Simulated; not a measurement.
# Pb4Cr2O10, PBE +U: a self-consistent calculation at fixed positions

Program: an electronic-structure code (development build), plane waves with its own PAW datasets. The cell matches entry 9000199 of the Crystallography Open Database, at 1.036 times its volume per atom.

## Input

Lengths are in Å, energies in eV and positions fractional. Keys for the starting density, mixing and convergence are left out.

```yaml
crystal:
  lattice:
    - [7.08333754, 2.87107639, 0.0]
    - [7.08333754, -2.87107639, 0.0]
    - [3.0770249, 0.0, -6.53309259]
  atoms:
    - { symbol: Pb, position: [0.4794, 0.4794, 0.7672] }
    - { symbol: Pb, position: [0.5206, 0.5206, 0.2328] }
    - { symbol: Pb, position: [0.8569, 0.8569, 0.613] }
    - { symbol: Pb, position: [0.1431, 0.1431, 0.387] }
    - { symbol: Cr, position: [0.1693, 0.1693, 0.8407] }
    - { symbol: Cr, position: [0.8307, 0.8307, 0.1593] }
    - { symbol: O, position: [0.093, 0.093, 0.1016] }
    - { symbol: O, position: [0.907, 0.907, 0.8984] }
    - { symbol: O, position: [0.2989, 0.2989, 0.7995] }
    - { symbol: O, position: [0.7011, 0.7011, 0.2005] }
    - { symbol: O, position: [0.3793, 0.9103, 0.7338] }
    - { symbol: O, position: [0.0897, 0.6207, 0.2662] }
    - { symbol: O, position: [0.6207, 0.0897, 0.2662] }
    - { symbol: O, position: [0.9103, 0.3793, 0.7338] }
    - { symbol: O, position: [0.7413, 0.2587, 0.5] }
    - { symbol: O, position: [0.2587, 0.7413, 0.5] }
kpoints:
  mp_grid: { grid: [4, 4, 3], shift: [0.0, 0.0, 0.0] }
magnetization:
  spin_polarized: false
scf:
  occupations: { method: gaussian, width: 0.0322 }
hamiltonian:
  pseudopotentials: { kind: paw }
  xc: pbe
  hubbard:
    projectors: all-electron-ortho-atomic
    sites: [{ species: Cr, l: d, u: 3.85, j: 0.51 }]
basis:
  ecutwfc: 420
```

## Result

- Free energy: -60047.5067 eV per cell, -3752.9692 eV per atom (its zero depends on the PAW datasets)
- Energy extrapolated to zero smearing: -60047.5067 eV per cell
- Valence electrons: 144
- k-points at the start of the run: 17
- Spin: not polarised

Electrons near each atom are the smooth valence density's integral over a sphere (radii in Å: Pb 1.40, Cr 1.40, O 0.95). The spheres may overlap, only waves up to 11 Å⁻¹ are summed, and the values aren't ionic charges.

| Atom | Electrons |
|---|---|
| Pb 1 | 11.87 |
| Pb 2 | 11.87 |
| Pb 3 | 11.82 |
| Pb 4 | 11.82 |
| Cr 5 | 16.12 |
| Cr 6 | 16.12 |
| O 7 | 5.62 |
| O 8 | 5.62 |
| O 9 | 5.61 |
| O 10 | 5.61 |
| O 11 | 5.65 |
| O 12 | 5.65 |
| O 13 | 5.65 |
| O 14 | 5.65 |
| O 15 | 5.63 |
| O 16 | 5.63 |

Eigenvalues of the Hubbard occupation matrices (for one spin):

- Cr 5 3d: 0.43 0.43 0.43 0.44 0.44
- Cr 6 3d: 0.43 0.43 0.43 0.44 0.44

Long-wave Fourier components of the smooth valence density, as its integral over the cell times exp(-iG·r), in electrons:

| h k l | d, Å | Re | Im |
|---|---|---|---|
| 0 0 1 | 6.533 | -3.03 | 0.00 |
| 1 1 0 | 6.408 | 5.35 | 0.00 |
| 1 1 1 | 6.038 | -4.29 | 0.00 |
| 1 0 0 | 5.240 | 9.90 | 0.00 |
| 0 1 0 | 5.240 | 9.90 | 0.00 |
| 1 0 1 | 4.487 | 17.2 | 0.00 |
| 0 1 1 | 4.487 | 17.2 | 0.00 |
| 1 1 -1 | 3.831 | -16.8 | 0.00 |
| 0 1 -1 | 3.779 | -14.6 | 0.00 |
| 1 0 -1 | 3.779 | -14.6 | 0.00 |
| 1 1 2 | 3.595 | 25.6 | 0.00 |
| 2 1 1 | 3.580 | -8.82 | 0.00 |
| 1 2 1 | 3.580 | -8.82 | 0.00 |
| 2 2 1 | 3.533 | -27.4 | 0.00 |

This state isn't known to be the ground state.
